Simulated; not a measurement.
# O6Tl6F2C2, PBE: a self-consistent calculation at fixed positions

Program: an electronic-structure code (development build), plane waves with its own PAW datasets. The cell matches entry 2106817 of the Crystallography Open Database, at 1.026 times its volume per atom.

## Input

Lengths are in Å, energies in eV and positions fractional. Keys for the starting density, mixing and convergence are left out.

```yaml
crystal:
  lattice:
    - [3.838552, 6.468663, 0.0]
    - [-3.734684, 6.468663, 0.0]
    - [0.0, 0.0, 6.120103]
  atoms:
    - { symbol: O, position: [0.6764, 0.5051, 0.25] }
    - { symbol: O, position: [0.3236, 0.4949, 0.75] }
    - { symbol: O, position: [0.8114, 0.1746, 0.25] }
    - { symbol: O, position: [0.1886, 0.8254, 0.75] }
    - { symbol: O, position: [0.0142, 0.3028, 0.25] }
    - { symbol: O, position: [0.9858, 0.6972, 0.75] }
    - { symbol: Tl, position: [0.25, 0.908, 0.25] }
    - { symbol: Tl, position: [0.75, 0.092, 0.75] }
    - { symbol: Tl, position: [0.8417, 0.7471, 0.25] }
    - { symbol: Tl, position: [0.1583, 0.2529, 0.75] }
    - { symbol: F, position: [0.5, 0.0, 0.0] }
    - { symbol: F, position: [0.5, 0.0, 0.5] }
    - { symbol: C, position: [0.8303, 0.3271, 0.25] }
    - { symbol: C, position: [0.1697, 0.6729, 0.75] }
    - { symbol: Tl, position: [0.4074, 0.3437, 0.25] }
    - { symbol: Tl, position: [0.5926, 0.6563, 0.75] }
kpoints:
  mp_grid: { grid: [3, 3, 3], shift: [0.5, 0.0, 0.5] }
magnetization:
  spin_polarized: false
scf:
  occupations: { method: fermi_dirac }
  lower_state_search: "off"
hamiltonian:
  pseudopotentials: { kind: paw }
  xc: pbe
basis:
  ecutwfc: 420
```

## Result

- Free energy: -74187.7889 eV per cell, -4636.7368 eV per atom (its zero depends on the PAW datasets)
- Energy extrapolated to zero smearing: -74187.7889 eV per cell
- Valence electrons: 136
- k-points at the start of the run: 10
- Spin: not polarised

Electrons near each atom are the smooth valence density's integral over a sphere (radii in Å: O 0.95, Tl 1.40, F 0.96, C 1.06). The spheres may overlap, only waves up to 11 Å⁻¹ are summed, and the values aren't ionic charges.

| Atom | Electrons |
|---|---|
| O 1 | 5.95 |
| O 2 | 5.95 |
| O 3 | 6.04 |
| O 4 | 6.04 |
| O 5 | 5.90 |
| O 6 | 5.90 |
| Tl 7 | 11.13 |
| Tl 8 | 11.13 |
| Tl 9 | 11.12 |
| Tl 10 | 11.12 |
| F 11 | 6.63 |
| F 12 | 6.63 |
| C 13 | 6.32 |
| C 14 | 6.32 |
| Tl 15 | 11.13 |
| Tl 16 | 11.13 |

Long-wave Fourier components of the smooth valence density, as its integral over the cell times exp(-iG·r), in electrons:

| h k l | d, Å | Re | Im |
|---|---|---|---|
| 1 0 0 | 6.559 | -6.04 | 0.00 |
| 0 1 0 | 6.513 | 6.21 | 0.00 |
| 1 1 0 | 6.469 | -4.83 | 0.00 |
| 1 0 1 | 4.475 | 9.96 | 0.00 |
| 1 0 -1 | 4.475 | -9.96 | 0.00 |
| 0 1 1 | 4.460 | -10.7 | 0.00 |
| 0 1 -1 | 4.460 | 10.7 | 0.00 |
| 1 1 1 | 4.446 | -10.1 | 0.00 |
| 1 1 -1 | 4.446 | 10.1 | 0.00 |
| 1 -1 0 | 3.787 | -0.93 | 0.00 |
| 2 1 0 | 3.760 | 1.10 | 0.00 |
| 1 2 0 | 3.735 | -2.21 | 0.00 |
| 2 0 0 | 3.279 | -9.11 | 0.00 |
| 0 2 0 | 3.256 | -9.10 | 0.00 |

This state isn't known to be the ground state.
